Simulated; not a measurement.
# Cr2As6, RPBE: a self-consistent calculation at fixed positions

Program: an electronic-structure code (development build), plane waves with its own PAW datasets. The cell is a known structure type with other elements put in, at an estimated volume. It was generated, and needn't be a real material.

## Input

Lengths are in Å, energies in eV and positions fractional. Keys for the starting density, mixing and convergence are left out.

```yaml
crystal:
  lattice:
    - [3.019883, 5.230588, 0.0]
    - [-3.019883, 5.230588, 0.0]
    - [0.0, -3.487059, 5.335327]
  atoms:
    - { symbol: Cr, position: [0.0, 0.0, 0.0] }
    - { symbol: Cr, position: [0.5, 0.5, 0.5] }
    - { symbol: As, position: [0.8653, 0.6347, 0.75] }
    - { symbol: As, position: [0.25, 0.8653, 0.75] }
    - { symbol: As, position: [0.6347, 0.25, 0.75] }
    - { symbol: As, position: [0.1347, 0.3653, 0.25] }
    - { symbol: As, position: [0.75, 0.1347, 0.25] }
    - { symbol: As, position: [0.3653, 0.75, 0.25] }
kpoints:
  mp_grid: { grid: [4, 4, 4], shift: [0.0, 0.0, 0.5] }
magnetization:
  spin_polarized: false
scf:
  occupations: { method: fermi_dirac }
  lower_state_search: "off"
hamiltonian:
  pseudopotentials: { kind: paw }
  xc: rpbe
basis:
  ecutwfc: 420
```

## Result

- Free energy: -35932.9435 eV per cell, -4491.6179 eV per atom (its zero depends on the PAW datasets)
- Energy extrapolated to zero smearing: -35932.8080 eV per cell
- Valence electrons: 118
- k-points at the start of the run: 10
- Spin: not polarised

Electrons near each atom are the smooth valence density's integral over a sphere (radii in Å: Cr 1.40, As 1.40). The spheres may overlap, only waves up to 11 Å⁻¹ are summed, and the values aren't ionic charges.

| Atom | Electrons |
|---|---|
| Cr 1 | 14.28 |
| Cr 2 | 14.28 |
| As 3 | 14.00 |
| As 4 | 14.00 |
| As 5 | 14.00 |
| As 6 | 14.00 |
| As 7 | 14.00 |
| As 8 | 14.00 |

Long-wave Fourier components of the smooth valence density, as its integral over the cell times exp(-iG·r), in electrons:

| h k l | d, Å | Re | Im |
|---|---|---|---|
| 0 1 -1 | 4.378 | 35.0 | 0.00 |
| 1 1 0 | 4.378 | 35.0 | 0.00 |
| 1 0 -1 | 4.378 | 35.0 | 0.00 |
| 0 1 1 | 3.178 | 9.32 | 0.00 |
| 1 0 1 | 3.178 | 9.32 | 0.00 |
| 1 1 -2 | 3.178 | 9.32 | 0.00 |
| 1 2 -1 | 3.020 | -8.61 | 0.00 |
| 1 -1 0 | 3.020 | -8.61 | 0.00 |
| 2 1 -1 | 3.020 | -8.61 | 0.00 |
| 0 0 2 | 2.668 | -38.0 | 0.00 |
| 1 2 0 | 2.628 | 42.1 | 0.00 |
| 1 2 -2 | 2.628 | -42.1 | 0.00 |
| 1 -1 1 | 2.628 | 42.1 | 0.00 |
| 1 -1 -1 | 2.628 | -42.1 | 0.00 |

This state isn't known to be the ground state.
